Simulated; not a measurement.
# PO2CH5, a composed functional: a self-consistent calculation at fixed positions

Program: an electronic-structure code (development build), plane waves with its own PAW datasets. The system is an isolated atom, molecule or cluster in a periodic box.

## Input

Lengths are in Å, energies in eV and positions fractional. Keys for the starting density, mixing and convergence are left out.

```yaml
crystal:
  lattice:
    - [11.285767, 0.0, 0.0]
    - [0.0, 11.975691, 0.0]
    - [0.0, 0.0, 10.060033]
  atoms:
    - { symbol: P, position: [0.369638926, 0.599858182, 0.493096724] }
    - { symbol: O, position: [0.462017264, 0.538299031, 0.596953317] }
    - { symbol: C, position: [0.561282836, 0.492307193, 0.523411425] }
    - { symbol: O, position: [0.53079552, 0.400912041, 0.454959548] }
    - { symbol: H, position: [0.359272264, 0.508580459, 0.403046683] }
    - { symbol: H, position: [0.445853285, 0.661425553, 0.416488487] }
    - { symbol: H, position: [0.585367335, 0.556269415, 0.451297234] }
    - { symbol: H, position: [0.640727736, 0.484989896, 0.594718177] }
    - { symbol: H, position: [0.519225361, 0.338574447, 0.52848093] }
kpoints:
  mp_grid: { grid: [1, 1, 1], shift: [0, 0, 0] }
magnetization:
  spin_polarized: false
scf:
  occupations: { method: fixed }
hamiltonian:
  pseudopotentials: { kind: paw }
  xc: { preset: r2scan0, exx: 0.248 }
basis:
  ecutwfc: 500
```

## Result

- Free energy: -2224.9392 eV per cell, -247.2155 eV per atom (its zero depends on the PAW datasets)
- Valence electrons: 26
- k-points at the start of the run: 1
- Spin: not polarised

Electrons near each atom are the smooth valence density's integral over a sphere (radii in Å: P 1.39, O 0.95, C 1.06, H 0.66). The spheres may overlap, only waves up to 11 Å⁻¹ are summed, and the values aren't ionic charges.

| Atom | Electrons |
|---|---|
| P 1 | 5.68 |
| O 2 | 5.95 |
| C 3 | 5.05 |
| O 4 | 6.01 |
| H 5 | 0.76 |
| H 6 | 0.80 |
| H 7 | 0.91 |
| H 8 | 0.83 |
| H 9 | 0.85 |

Long-wave Fourier components of the smooth valence density, as its integral over the cell times exp(-iG·r), in electrons:

| h k l | d, Å | Re | Im |
|---|---|---|---|
| 0 1 0 | 11.976 | -22.1 | 0.91 |
| 1 0 0 | 11.286 | -22.1 | -2.04 |
| 0 0 1 | 10.060 | -22.9 | 1.45 |
| 1 1 0 | 8.213 | 22.0 | 1.48 |
| 1 -1 0 | 8.213 | 15.5 | 1.23 |
| 0 1 1 | 7.703 | 18.2 | -2.36 |
| 0 1 -1 | 7.703 | 20.4 | 1.34 |
| 1 0 1 | 7.510 | 19.4 | 0.17 |
| 1 0 -1 | 7.510 | 19.4 | 3.00 |
| 1 1 1 | 6.362 | -18.3 | 0.29 |
| 1 1 -1 | 6.362 | -20.4 | -3.09 |
| 1 -1 1 | 6.362 | -14.6 | 1.33 |
| 1 -1 -1 | 6.362 | -12.4 | -2.45 |
| 0 2 0 | 5.988 | 13.1 | -1.16 |

This state isn't known to be the ground state.
